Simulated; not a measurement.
# Bi2F2Br2, r2SCAN: a self-consistent calculation at fixed positions

Program: an electronic-structure code (development build), plane waves with its own PAW datasets. The cell is a known structure type with other elements put in, then strained and with its atoms displaced. It was generated, and needn't be a real material.

## Input

Lengths are in Å, energies in eV and positions fractional. Keys for the starting density, mixing and convergence are left out.

```yaml
crystal:
  lattice:
    - [4.250272, -0.005981, 0.022658]
    - [-0.005981, 4.287811, 0.017237]
    - [0.037607, 0.028609, 7.073719]
  atoms:
    - { symbol: Bi, position: [0.999524, 0.47201, 0.206224] }
    - { symbol: Bi, position: [0.573068, 0.020893, 0.791741] }
    - { symbol: F, position: [0.936234, 0.527504, 0.683013] }
    - { symbol: F, position: [0.4954, 0.976948, 0.372993] }
    - { symbol: Br, position: [0.956578, 0.025989, 0.026096] }
    - { symbol: Br, position: [0.556434, 0.528991, 0.996583] }
kpoints:
  mp_grid: { grid: [4, 4, 3], shift: [0.0, 0.0, 0.5] }
magnetization:
  spin_polarized: false
scf:
  occupations: { method: gaussian, width: 0.027 }
  lower_state_search: "off"
hamiltonian:
  pseudopotentials: { kind: paw }
  xc: r2scan
basis:
  ecutwfc: 500
```

## Result

- Free energy: -32019.0368 eV per cell, -5336.5061 eV per atom (its zero depends on the PAW datasets)
- Energy extrapolated to zero smearing: -32019.0358 eV per cell
- Valence electrons: 58
- k-points at the start of the run: 26
- Spin: not polarised

Electrons near each atom are the smooth valence density's integral over a sphere (radii in Å: Bi 1.40, F 0.96, Br 1.40). The spheres may overlap, only waves up to 11 Å⁻¹ are summed, and the values aren't ionic charges.

| Atom | Electrons |
|---|---|
| Bi 1 | 13.03 |
| Bi 2 | 12.90 |
| F 3 | 6.64 |
| F 4 | 6.63 |
| Br 5 | 6.78 |
| Br 6 | 6.64 |

Long-wave Fourier components of the smooth valence density, as its integral over the cell times exp(-iG·r), in electrons:

| h k l | d, Å | Re | Im |
|---|---|---|---|
| 0 0 1 | 7.073 | 10.9 | 0.52 |
| 0 1 0 | 4.288 | 0.16 | -1.12 |
| 1 0 0 | 4.250 | 0.73 | 9.65 |
| 0 1 1 | 3.680 | -2.73 | 5.76 |
| 1 0 1 | 3.660 | -3.73 | -5.80 |
| 0 1 -1 | 3.654 | -1.09 | -9.17 |
| 1 0 -1 | 3.626 | 8.40 | 10.7 |
| 0 0 2 | 3.537 | -12.5 | 0.34 |
| 1 -1 0 | 3.023 | -20.2 | 2.26 |
| 1 1 0 | 3.014 | -20.0 | -0.40 |
| 1 1 1 | 2.786 | 2.15 | 0.51 |
| 1 -1 1 | 2.781 | 8.59 | 2.00 |
| 1 -1 -1 | 2.778 | 4.10 | 2.58 |
| 1 1 -1 | 2.760 | 11.2 | 1.15 |

This state isn't known to be the ground state.
